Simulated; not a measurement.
# Mg4Fe8, BLYP: a self-consistent calculation at fixed positions

Program: an electronic-structure code (development build), plane waves with its own PAW datasets. The cell is disordered. It was generated, and needn't be a real material.

## Input

Lengths are in Å, energies in eV and positions fractional. Keys for the starting density, mixing and convergence are left out.

```yaml
crystal:
  lattice:
    - [6.079012, 0.123046, -0.873452]
    - [0.043265, 4.59662, -0.925468]
    - [-0.960346, 0.071915, 5.44012]
  atoms:
    - { symbol: Mg, position: [0.601498, 0.530332, 0.19155] }
    - { symbol: Mg, position: [0.560957, 0.888196, 0.933154] }
    - { symbol: Mg, position: [0.309152, 0.356653, 0.79693] }
    - { symbol: Mg, position: [0.908554, 0.262398, 0.710063] }
    - { symbol: Fe, position: [0.233585, 0.416186, 0.18522] }
    - { symbol: Fe, position: [0.26119, 0.029338, 0.394189] }
    - { symbol: Fe, position: [0.17222, 0.889509, 0.738302] }
    - { symbol: Fe, position: [0.865464, 0.207706, 0.087181] }
    - { symbol: Fe, position: [0.018384, 0.503985, 0.455568] }
    - { symbol: Fe, position: [0.537134, 0.430504, 0.557358] }
    - { symbol: Fe, position: [0.941027, 0.743804, 0.120929] }
    - { symbol: Fe, position: [0.638308, 0.893685, 0.547683] }
kpoints:
  mp_grid: { grid: [3, 4, 4], shift: [0.5, 0.0, 0.0] }
magnetization:
  spin_polarized: false
scf:
  occupations: { method: fermi_dirac, width: 0.0857 }
  lower_state_search: "off"
hamiltonian:
  pseudopotentials: { kind: paw }
  xc: blyp
basis:
  ecutwfc: 420
```

## Result

- Free energy: -43598.7224 eV per cell, -3633.2269 eV per atom (its zero depends on the PAW datasets)
- Energy extrapolated to zero smearing: -43598.4481 eV per cell
- Valence electrons: 168
- k-points at the start of the run: 26
- Spin: not polarised

Electrons near each atom are the smooth valence density's integral over a sphere (radii in Å: Mg 1.40, Fe 1.40). The spheres may overlap, only waves up to 11 Å⁻¹ are summed, and the values aren't ionic charges.

| Atom | Electrons |
|---|---|
| Mg 1 | 9.93 |
| Mg 2 | 9.76 |
| Mg 3 | 10.01 |
| Mg 4 | 9.96 |
| Fe 5 | 16.30 |
| Fe 6 | 16.04 |
| Fe 7 | 15.99 |
| Fe 8 | 16.29 |
| Fe 9 | 16.43 |
| Fe 10 | 16.10 |
| Fe 11 | 16.15 |
| Fe 12 | 15.93 |

Long-wave Fourier components of the smooth valence density, as its integral over the cell times exp(-iG·r), in electrons:

| h k l | d, Å | Re | Im |
|---|---|---|---|
| 1 0 0 | 5.837 | 10.2 | -7.64 |
| 0 0 1 | 5.169 | -13.2 | -7.29 |
| 1 0 -1 | 4.641 | 11.9 | 20.4 |
| 0 1 0 | 4.610 | -7.87 | -5.14 |
| 0 1 -1 | 3.784 | 3.25 | -17.8 |
| 1 -1 0 | 3.618 | 4.26 | 3.12 |
| 1 1 0 | 3.617 | -7.47 | -2.25 |
| 1 1 -1 | 3.561 | 3.64 | -3.59 |
| 1 0 1 | 3.388 | 13.7 | -3.05 |
| 0 1 1 | 3.176 | 1.78 | 16.4 |
| 1 -1 -1 | 3.041 | 5.87 | 18.6 |
| 2 0 -1 | 2.960 | -14.2 | 21.0 |
| 2 0 0 | 2.918 | 2.39 | -10.4 |
| 1 -1 1 | 2.892 | 1.27 | 7.08 |

This state isn't known to be the ground state.
